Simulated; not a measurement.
# Ba2Ti2O6, r2SCAN: a self-consistent calculation at fixed positions

Program: an electronic-structure code (development build), plane waves with its own PAW datasets. The cell matches entry 1507756 of the Crystallography Open Database, at 1.048 times its volume per atom.

## Input

Lengths are in Å, energies in eV and positions fractional. Keys for the starting density, mixing and convergence are left out.

```yaml
crystal:
  lattice:
    - [4.06247651, 0.0, 4.07984404]
    - [0.0, 4.06247651, 0.0]
    - [4.06247651, 0.0, -4.07984404]
  atoms:
    - { symbol: Ba, position: [0.0, 0.0, 0.0] }
    - { symbol: Ba, position: [0.5, 0.0, 0.5] }
    - { symbol: Ti, position: [0.491, 0.5, 0.009] }
    - { symbol: Ti, position: [0.991, 0.5, 0.509] }
    - { symbol: O, position: [0.258, 0.5, 0.242] }
    - { symbol: O, position: [0.758, 0.5, 0.742] }
    - { symbol: O, position: [0.0075, 0.0, 0.4925] }
    - { symbol: O, position: [0.5075, 0.0, 0.9925] }
    - { symbol: O, position: [0.2575, 0.5, 0.7425] }
    - { symbol: O, position: [0.7575, 0.5, 0.2425] }
kpoints:
  mp_grid: { grid: [3, 5, 3], shift: [0.0, 0.0, 0.0] }
magnetization:
  spin_polarized: false
scf:
  occupations: { method: fermi_dirac }
hamiltonian:
  pseudopotentials: { kind: paw }
  xc: r2scan
basis:
  ecutwfc: 500
```

## Result

- Free energy: -20367.4432 eV per cell, -2036.7443 eV per atom (its zero depends on the PAW datasets)
- Energy extrapolated to zero smearing: -20367.4432 eV per cell
- Valence electrons: 80
- k-points at the start of the run: 12
- Spin: not polarised

Electrons near each atom are the smooth valence density's integral over a sphere (radii in Å: Ba 1.40, Ti 1.40, O 0.95). The spheres may overlap, only waves up to 11 Å⁻¹ are summed, and the values aren't ionic charges.

| Atom | Electrons |
|---|---|
| Ba 1 | 7.40 |
| Ba 2 | 7.40 |
| Ti 3 | 11.46 |
| Ti 4 | 11.46 |
| O 5 | 5.72 |
| O 6 | 5.72 |
| O 7 | 5.71 |
| O 8 | 5.71 |
| O 9 | 5.71 |
| O 10 | 5.71 |

Long-wave Fourier components of the smooth valence density, as its integral over the cell times exp(-iG·r), in electrons:

| h k l | d, Å | Re | Im |
|---|---|---|---|
| 1 0 -1 | 4.080 | -16.9 | -1.08 |
| 0 1 0 | 4.062 | -17.0 | 0.00 |
| 1 0 1 | 4.062 | -17.0 | 0.00 |
| 0 0 2 | 2.879 | 11.2 | -2.50 |
| 1 1 -1 | 2.879 | 11.2 | 2.50 |
| 1 -1 -1 | 2.879 | 11.2 | 2.50 |
| 2 0 0 | 2.879 | 11.2 | 2.50 |
| 1 1 1 | 2.873 | 11.2 | 0.00 |
| 1 -1 1 | 2.873 | 11.2 | 0.00 |
| 0 1 2 | 2.349 | 14.6 | 3.49 |
| 0 1 -2 | 2.349 | 14.6 | -3.49 |
| 2 1 0 | 2.349 | 14.6 | -3.49 |
| 2 -1 0 | 2.349 | 14.6 | -3.49 |
| 2 0 -2 | 2.040 | 29.9 | -1.47 |

This state isn't known to be the ground state.
